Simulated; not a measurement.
# Ca2Sb2Pt2, PBE: a self-consistent calculation at fixed positions

Program: an electronic-structure code (development build), plane waves with its own PAW datasets. The cell is a known structure type with other elements put in, then strained and with its atoms displaced. It was generated, and needn't be a real material.

## Input

Lengths are in Å, energies in eV and positions fractional. Keys for the starting density, mixing and convergence are left out.

```yaml
crystal:
  lattice:
    - [4.532117, -0.038009, -0.035655]
    - [-2.298975, 3.86801, 0.004783]
    - [-0.065253, -0.027567, 8.178616]
  atoms:
    - { symbol: Ca, position: [0.98736, 0.986774, 0.002402] }
    - { symbol: Ca, position: [0.969284, 0.981301, 0.506755] }
    - { symbol: Sb, position: [0.335702, 0.699756, 0.728321] }
    - { symbol: Sb, position: [0.64024, 0.303963, 0.269637] }
    - { symbol: Pt, position: [0.323685, 0.654199, 0.227296] }
    - { symbol: Pt, position: [0.663256, 0.339425, 0.761413] }
kpoints:
  mp_grid: { grid: [5, 5, 3], shift: [0.5, 0.5, 0.0] }
magnetization:
  spin_polarized: false
scf:
  occupations: { method: cold, width: 0.0113 }
  lower_state_search: "off"
hamiltonian:
  pseudopotentials: { kind: paw }
  xc: pbe
basis:
  ecutwfc: 420
```

## Result

- Free energy: -41653.6449 eV per cell, -6942.2741 eV per atom (its zero depends on the PAW datasets)
- Energy extrapolated to zero smearing: -41653.6448 eV per cell
- Valence electrons: 86
- k-points at the start of the run: 38
- Spin: not polarised

Electrons near each atom are the smooth valence density's integral over a sphere (radii in Å: Ca 1.40, Sb 1.40, Pt 1.40). The spheres may overlap, only waves up to 11 Å⁻¹ are summed, and the values aren't ionic charges.

| Atom | Electrons |
|---|---|
| Ca 1 | 8.42 |
| Ca 2 | 8.46 |
| Sb 3 | 13.35 |
| Sb 4 | 13.31 |
| Pt 5 | 17.07 |
| Pt 6 | 17.10 |

Long-wave Fourier components of the smooth valence density, as its integral over the cell times exp(-iG·r), in electrons:

| h k l | d, Å | Re | Im |
|---|---|---|---|
| 0 0 1 | 8.178 | 0.03 | 0.36 |
| 0 0 2 | 4.089 | -33.8 | -2.98 |
| 1 -1 0 | 3.934 | -11.5 | -0.88 |
| 1 0 0 | 3.876 | -11.7 | 0.39 |
| 0 1 0 | 3.849 | -7.96 | 1.14 |
| 1 -1 -1 | 3.560 | -5.54 | 1.10 |
| 1 -1 1 | 3.531 | 6.17 | -0.53 |
| 1 0 -1 | 3.526 | 5.80 | -1.80 |
| 0 1 -1 | 3.492 | -2.37 | -0.40 |
| 1 0 1 | 3.480 | -5.05 | -0.84 |
| 0 1 1 | 3.473 | 1.18 | 1.11 |
| 1 -1 -2 | 2.850 | 22.2 | 1.19 |
| 1 0 -2 | 2.837 | 36.8 | 2.44 |
| 1 -1 2 | 2.821 | 36.6 | 2.26 |

This state isn't known to be the ground state.
